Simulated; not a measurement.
# Zr4O4S4, a composed functional: a self-consistent calculation at fixed positions

Program: an electronic-structure code (development build), plane waves with its own PAW datasets. The cell is strained, with displaced atoms. It was generated, and needn't be a real material.

## Input

Lengths are in Å, energies in eV and positions fractional. Keys for the starting density, mixing and convergence are left out.

```yaml
crystal:
  lattice:
    - [5.645575, 0.065554, -0.010722]
    - [0.065554, 5.565423, -0.000402]
    - [-0.010722, -0.000402, 5.738568]
  atoms:
    - { symbol: Zr, position: [0.311259, 0.303221, 0.305471] }
    - { symbol: Zr, position: [0.190474, 0.703255, 0.805077] }
    - { symbol: Zr, position: [0.814856, 0.1823, 0.691885] }
    - { symbol: Zr, position: [0.702532, 0.813205, 0.194481] }
    - { symbol: O, position: [0.930161, 0.922298, 0.931699] }
    - { symbol: O, position: [0.579648, 0.081598, 0.429824] }
    - { symbol: O, position: [0.429713, 0.580661, 0.075417] }
    - { symbol: O, position: [0.071193, 0.424061, 0.582111] }
    - { symbol: S, position: [0.562072, 0.577806, 0.571238] }
    - { symbol: S, position: [0.912544, 0.441524, 0.072609] }
    - { symbol: S, position: [0.066209, 0.929776, 0.431607] }
    - { symbol: S, position: [0.410981, 0.081033, 0.934808] }
kpoints:
  mp_grid: { grid: [3, 3, 3], shift: [0.0, 0.0, 0.0] }
magnetization:
  spin_polarized: false
scf:
  occupations: { method: methfessel_paxton, width: 0.2556 }
  lower_state_search: "off"
hamiltonian:
  pseudopotentials: { kind: paw }
  xc: { exchange: pbe, correlation: pbe }
basis:
  ecutwfc: 420
```

## Result

- Free energy: -22632.2572 eV per cell, -1886.0214 eV per atom (its zero depends on the PAW datasets)
- Energy extrapolated to zero smearing: -22632.2572 eV per cell
- Valence electrons: 96
- k-points at the start of the run: 14
- Spin: not polarised

Electrons near each atom are the smooth valence density's integral over a sphere (radii in Å: Zr 1.40, O 0.95, S 1.32). The spheres may overlap, only waves up to 11 Å⁻¹ are summed, and the values aren't ionic charges.

| Atom | Electrons |
|---|---|
| Zr 1 | 10.16 |
| Zr 2 | 10.24 |
| Zr 3 | 10.22 |
| Zr 4 | 10.23 |
| O 5 | 5.81 |
| O 6 | 5.78 |
| O 7 | 5.72 |
| O 8 | 5.73 |
| S 9 | 5.53 |
| S 10 | 5.55 |
| S 11 | 5.62 |
| S 12 | 5.54 |

Long-wave Fourier components of the smooth valence density, as the integral over the cell of the density times exp(-iG·r), in electrons:

| h k l | d, Å | Re | Im |
|---|---|---|---|
| 0 0 1 | 5.739 | 0.00 | -0.03 |
| 1 0 0 | 5.644 | 0.96 | 0.24 |
| 0 1 0 | 5.564 | 1.37 | 0.50 |
| 1 0 -1 | 4.032 | -0.86 | -13.1 |
| 1 0 1 | 4.016 | 1.19 | 12.5 |
| 1 1 0 | 4.010 | 0.77 | 12.5 |
| 0 1 -1 | 3.995 | 0.06 | 12.3 |
| 0 1 1 | 3.995 | -0.48 | 12.7 |
| 1 -1 0 | 3.917 | 1.31 | 10.8 |
| 1 1 -1 | 3.291 | 2.02 | -18.9 |
| 1 1 1 | 3.283 | 3.71 | 17.8 |
| 1 -1 -1 | 3.239 | 4.37 | 16.5 |
| 1 -1 1 | 3.231 | 3.02 | -19.5 |
| 0 0 2 | 2.869 | 0.06 | -1.03 |

This state isn't known to be the ground state.
